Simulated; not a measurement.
# Sr4Fe2F2O6, PBEsol +U: a self-consistent calculation at fixed positions

Program: an electronic-structure code (development build), plane waves with its own PAW datasets. The cell matches entry 4511818 of the Crystallography Open Database, at 0.977 times its volume per atom.

## Input

Lengths are in Å, energies in eV and positions fractional. Keys for the starting density, mixing and convergence are left out.

```yaml
crystal:
  lattice:
    - [3.83474408, 0.0, 0.0]
    - [0.0, 3.83474408, 0.0]
    - [0.0, 0.0, 13.06674856]
  symmetry: { detect: false, time_reversal: true }
  atoms:
    - { symbol: Sr, position: [0.25, 0.25, 0.1219] }
    - { symbol: Sr, position: [0.75, 0.75, 0.8781] }
    - { symbol: Sr, position: [0.25, 0.25, 0.39498] }
    - { symbol: Sr, position: [0.75, 0.75, 0.60502] }
    - { symbol: Fe, position: [0.75, 0.75, 0.27216], spin: 4.0 }
    - { symbol: Fe, position: [0.25, 0.25, 0.72784], spin: 4.0 }
    - { symbol: F, position: [0.75, 0.75, 0.0674] }
    - { symbol: F, position: [0.25, 0.25, 0.9326] }
    - { symbol: O, position: [0.25, 0.75, 0.2461] }
    - { symbol: O, position: [0.75, 0.25, 0.2461] }
    - { symbol: O, position: [0.75, 0.25, 0.7539] }
    - { symbol: O, position: [0.25, 0.75, 0.7539] }
    - { symbol: O, position: [0.75, 0.75, 0.4188] }
    - { symbol: O, position: [0.25, 0.25, 0.5812] }
kpoints:
  mp_grid: { grid: [5, 5, 2], shift: [0.0, 0.0, 0.5] }
magnetization:
  spin_polarized: true
scf:
  occupations: { method: fermi_dirac }
  lower_state_search: standard
hamiltonian:
  pseudopotentials: { kind: paw }
  xc: pbesol
  hubbard:
    projectors: all-electron-ortho-atomic
    sites: [{ species: Fe, l: d, u_eff: 2.61 }]
basis:
  ecutwfc: 420
```

## Result

- Free energy: -27844.9975 eV per cell, -1988.9284 eV per atom (its zero depends on the PAW datasets)
- Energy extrapolated to zero smearing: -27844.9744 eV per cell
- Valence electrons: 122
- k-points at the start of the run: 25
- Spin: collinear
- Total spin moment of the cell: about 0.0 μB

Electrons near each atom are the smooth valence density's integral over a sphere (radii in Å: Sr 1.40, Fe 1.40, F 0.96, O 0.95). The spheres may overlap, only waves up to 11 Å⁻¹ are summed, and the values aren't ionic charges. The spin moments are the program's own, from other spheres that don't overlap.

| Atom | Electrons | Spin moment, μB |
|---|---|---|
| Sr 1 | 8.11 | 0.00 |
| Sr 2 | 8.11 | 0.00 |
| Sr 3 | 8.12 | -0.01 |
| Sr 4 | 8.12 | 0.01 |
| Fe 5 | 16.27 | 3.56 |
| Fe 6 | 16.27 | -3.56 |
| F 7 | 6.67 | 0.01 |
| F 8 | 6.67 | -0.01 |
| O 9 | 5.72 | 0.18 |
| O 10 | 5.72 | 0.18 |
| O 11 | 5.72 | -0.18 |
| O 12 | 5.72 | -0.18 |
| O 13 | 5.64 | 0.20 |
| O 14 | 5.64 | -0.20 |

Long-wave Fourier components of the smooth valence density, as its integral over the cell times exp(-iG·r), in electrons:

| h k l | d, Å | Re | Im |
|---|---|---|---|
| 0 0 1 | 13.067 | -2.85 | 0.00 |
| 0 0 2 | 6.533 | -31.5 | 0.00 |
| 0 0 3 | 4.356 | 8.85 | 0.00 |
| 0 1 1 | 3.680 | 19.2 | 0.00 |
| 0 1 -1 | 3.680 | -19.2 | 0.00 |
| 1 0 1 | 3.680 | 19.2 | 0.00 |
| 1 0 -1 | 3.680 | -19.2 | 0.00 |
| 0 1 2 | 3.307 | -6.38 | 0.00 |
| 0 1 -2 | 3.307 | 6.38 | 0.00 |
| 1 0 2 | 3.307 | -6.38 | 0.00 |
| 1 0 -2 | 3.307 | 6.38 | 0.00 |
| 0 0 4 | 3.267 | 13.9 | 0.00 |
| 0 1 3 | 2.878 | -15.6 | 0.00 |
| 0 1 -3 | 2.878 | 15.6 | 0.00 |

This state isn't known to be the ground state.
